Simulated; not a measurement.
# Ti2Ni2O6, PBE +U: a self-consistent calculation at fixed positions

Program: an electronic-structure code (development build), plane waves with its own PAW datasets. The cell is a known structure type with other elements put in, at an estimated volume. It was generated, and needn't be a real material.

## Input

Lengths are in Å, energies in eV and positions fractional. Keys for the starting density, mixing and convergence are left out.

```yaml
crystal:
  lattice:
    - [2.54469, 4.407525, 0.0]
    - [-2.54469, 4.407525, 0.0]
    - [0.0, -2.93835, 4.649802]
  atoms:
    - { symbol: Ti, position: [0.3506, 0.3506, 0.0518] }
    - { symbol: Ti, position: [0.6494, 0.6494, 0.9482] }
    - { symbol: Ni, position: [0.1445, 0.1445, 0.4335] }
    - { symbol: Ni, position: [0.8555, 0.8555, 0.5665] }
    - { symbol: O, position: [0.5606, 0.9482, 0.7365] }
    - { symbol: O, position: [0.2277, 0.5606, 0.7365] }
    - { symbol: O, position: [0.9482, 0.2277, 0.7365] }
    - { symbol: O, position: [0.4394, 0.0518, 0.2635] }
    - { symbol: O, position: [0.7723, 0.4394, 0.2635] }
    - { symbol: O, position: [0.0518, 0.7723, 0.2635] }
kpoints:
  mp_grid: { grid: [4, 4, 4], shift: [0.0, 0.0, 0.5] }
magnetization:
  spin_polarized: true
  magnetic_field: 39.62
scf:
  occupations: { method: fermi_dirac, width: 0.1386 }
hamiltonian:
  pseudopotentials: { kind: paw }
  xc: pbe
  hubbard:
    projectors: all-electron-ortho-atomic
    sites:
      - { species: Ni, l: d, u: 3.58, j: 0.8 }
      - { species: Ti, l: d, u: 7.23, j: 0.47 }
basis:
  ecutwfc: 420
```

## Result

- Free energy: -20075.1855 eV per cell, -2007.5185 eV per atom (its zero depends on the PAW datasets)
- Energy extrapolated to zero smearing: -20075.1834 eV per cell
- Valence electrons: 96
- k-points at the start of the run: 32 (the crystal's symmetry wasn't imposed)
- Spin: collinear
- Total spin moment of the cell: about 4.0 μB

Electrons near each atom are the smooth valence density's integral over a sphere (radii in Å: Ti 1.40, Ni 1.38, O 0.95). The spheres may overlap, only waves up to 11 Å⁻¹ are summed, and the values aren't ionic charges. The spin moments are the program's own, from other spheres that don't overlap.

| Atom | Electrons | Spin moment, μB |
|---|---|---|
| Ti 1 | 10.96 | 0.16 |
| Ti 2 | 10.96 | 0.16 |
| Ni 3 | 18.28 | 1.54 |
| Ni 4 | 18.28 | 1.54 |
| O 5 | 5.73 | 0.04 |
| O 6 | 5.73 | 0.04 |
| O 7 | 5.73 | 0.04 |
| O 8 | 5.73 | 0.04 |
| O 9 | 5.73 | 0.04 |
| O 10 | 5.73 | 0.04 |

Long-wave Fourier components of the smooth valence density, as its integral over the cell times exp(-iG·r), in electrons:

| h k l | d, Å | Re | Im |
|---|---|---|---|
| 0 0 1 | 4.650 | -14.0 | 0.00 |
| 0 1 0 | 4.203 | 10.2 | 0.00 |
| 1 0 0 | 4.203 | 10.2 | 0.00 |
| 1 1 -1 | 4.203 | 10.2 | 0.00 |
| 0 1 -1 | 3.726 | -15.1 | 0.00 |
| 1 0 -1 | 3.726 | -15.1 | 0.00 |
| 1 1 0 | 3.726 | -15.1 | 0.00 |
| 0 1 1 | 2.735 | -30.9 | 0.00 |
| 1 0 1 | 2.735 | -30.9 | 0.00 |
| 1 1 -2 | 2.735 | -30.9 | 0.00 |
| 1 -1 0 | 2.545 | 25.5 | 0.00 |
| 1 2 -1 | 2.545 | 25.5 | 0.00 |
| 2 1 -1 | 2.545 | 25.5 | 0.00 |
| 0 1 -2 | 2.357 | -4.64 | 0.00 |

A later search on this cell and these settings reached a lower state, so the state above isn't the ground state.
